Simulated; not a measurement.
# K3GaF6, PBE: a self-consistent calculation at fixed positions

Program: an electronic-structure code (development build), plane waves with its own PAW datasets. The cell is disordered. It was generated, and needn't be a real material.

## Input

Lengths are in Å, energies in eV and positions fractional. Keys for the starting density, mixing and convergence are left out.

```yaml
crystal:
  lattice:
    - [5.275632, -0.093944, -1.071805]
    - [-0.595061, 5.466268, -0.203187]
    - [0.164199, 0.063932, 5.97482]
  atoms:
    - { symbol: K, position: [0.8536, 0.112481, 0.539546] }
    - { symbol: K, position: [0.224795, 0.707748, 0.221749] }
    - { symbol: K, position: [0.63725, 0.597125, 0.833096] }
    - { symbol: Ga, position: [0.443972, 0.230301, 0.153912] }
    - { symbol: F, position: [0.149264, 0.768199, 0.642113] }
    - { symbol: F, position: [0.607356, 0.096523, 0.884795] }
    - { symbol: F, position: [0.630249, 0.506768, 0.397783] }
    - { symbol: F, position: [0.889492, 0.269253, 0.054975] }
    - { symbol: F, position: [0.845803, 0.969203, 0.114865] }
    - { symbol: F, position: [0.088646, 0.088049, 0.960095] }
kpoints:
  mp_grid: { grid: [4, 4, 3], shift: [0.0, 0.5, 0.5] }
magnetization:
  spin_polarized: false
scf:
  occupations: { method: methfessel_paxton, width: 0.0176 }
  lower_state_search: "off"
hamiltonian:
  pseudopotentials: { kind: paw }
  xc: pbe
total_charge: 1
basis:
  ecutwfc: 420
```

## Result

- Free energy: -13244.6603 eV per cell, -1324.4660 eV per atom (its zero depends on the PAW datasets)
- Energy extrapolated to zero smearing: -13244.6601 eV per cell
- Valence electrons: 81
- k-points at the start of the run: 24
- Spin: not polarised

Electrons near each atom are the smooth valence density's integral over a sphere (radii in Å: K 1.40, Ga 1.40, F 0.96). The spheres may overlap, only waves up to 11 Å⁻¹ are summed, and the values aren't ionic charges.

| Atom | Electrons |
|---|---|
| K 1 | 7.85 |
| K 2 | 7.84 |
| K 3 | 7.84 |
| Ga 4 | 11.64 |
| F 5 | 6.57 |
| F 6 | 6.65 |
| F 7 | 6.61 |
| F 8 | 6.61 |
| F 9 | 6.63 |
| F 10 | 6.61 |

Long-wave Fourier components of the smooth valence density, as its integral over the cell times exp(-iG·r), in electrons:

| h k l | d, Å | Re | Im |
|---|---|---|---|
| 0 0 1 | 5.881 | 17.1 | -7.55 |
| 0 1 0 | 5.458 | 9.79 | -9.98 |
| 1 0 0 | 5.264 | -1.03 | 9.81 |
| 1 0 -1 | 4.320 | 3.26 | -2.80 |
| 0 1 -1 | 4.105 | 17.7 | -16.1 |
| 1 -1 0 | 4.045 | 1.44 | -4.46 |
| 0 1 1 | 3.904 | 3.12 | -10.8 |
| 1 0 1 | 3.617 | -5.47 | 4.97 |
| 1 1 0 | 3.576 | 22.6 | 5.83 |
| 1 -1 -1 | 3.498 | 5.81 | 2.57 |
| 1 1 -1 | 3.287 | -15.2 | 2.47 |
| 1 -1 1 | 3.189 | 0.20 | -0.05 |
| 0 0 2 | 2.940 | 4.32 | -8.96 |
| 1 1 1 | 2.867 | 0.84 | 0.85 |

This state isn't known to be the ground state.
